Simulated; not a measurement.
# Sb4Rh2, HSE06: a self-consistent calculation at fixed positions

Program: an electronic-structure code (development build), plane waves with its own PAW datasets. The cell is a known structure type with other elements put in, then strained and with its atoms displaced. It was generated, and needn't be a real material.

## Input

Lengths are in Å, energies in eV and positions fractional. Keys for the starting density, mixing and convergence are left out.

```yaml
crystal:
  lattice:
    - [6.189334, 0.053253, 0.015369]
    - [0.053253, 6.19617, 0.001683]
    - [0.010579, 0.001159, 4.217312]
  atoms:
    - { symbol: Sb, position: [0.291213, 0.316709, 0.014559] }
    - { symbol: Sb, position: [0.203191, 0.807674, 0.477729] }
    - { symbol: Sb, position: [0.70333, 0.70241, 0.990542] }
    - { symbol: Sb, position: [0.826737, 0.209858, 0.4968] }
    - { symbol: Rh, position: [0.012706, 0.997007, 0.977355] }
    - { symbol: Rh, position: [0.480218, 0.502067, 0.500224] }
kpoints:
  mp_grid: { grid: [2, 2, 3], shift: [0, 0, 0] }
magnetization:
  spin_polarized: false
scf:
  occupations: { method: fermi_dirac }
hamiltonian:
  pseudopotentials: { kind: paw }
  xc: hse06
basis:
  ecutwfc: 420
```

## Result

The hybrid ran on the mesh above. Its free energy and density were then corrected to a 3×3×4 mesh, by adding the change that a PBE run showed between the two meshes.

- Free energy: -38765.3699 eV per cell, -6460.8950 eV per atom (its zero depends on the PAW datasets)
- Valence electrons: 94
- k-points at the start of the run: 8
- Spin: not polarised

Electrons near each atom are the smooth valence density's integral over a sphere (radii in Å: Sb 1.40, Rh 1.40). The spheres may overlap, only waves up to 11 Å⁻¹ are summed, and the values aren't ionic charges.

| Atom | Electrons |
|---|---|
| Sb 1 | 12.97 |
| Sb 2 | 13.02 |
| Sb 3 | 12.92 |
| Sb 4 | 12.94 |
| Rh 5 | 16.40 |
| Rh 6 | 16.36 |

Long-wave Fourier components of the smooth valence density, as its integral over the cell times exp(-iG·r), in electrons:

| h k l | d, Å | Re | Im |
|---|---|---|---|
| 0 1 0 | 6.196 | -1.26 | 0.59 |
| 1 0 0 | 6.189 | 2.74 | -4.11 |
| 1 1 0 | 4.417 | 31.3 | -1.90 |
| 1 -1 0 | 4.341 | 32.0 | 2.94 |
| 0 0 1 | 4.217 | -0.08 | -0.19 |
| 1 0 1 | 3.493 | 8.66 | 2.37 |
| 0 1 1 | 3.487 | 10.8 | 2.31 |
| 0 1 -1 | 3.486 | 11.5 | -0.39 |
| 1 0 -1 | 3.477 | 13.4 | -0.17 |
| 0 2 0 | 3.098 | -6.19 | 3.38 |
| 2 0 0 | 3.094 | -6.53 | 2.87 |
| 1 1 1 | 3.056 | -31.1 | 1.69 |
| 1 1 -1 | 3.044 | -32.5 | 1.01 |
| 1 -1 1 | 3.030 | 30.7 | 0.59 |

This state isn't known to be the ground state.
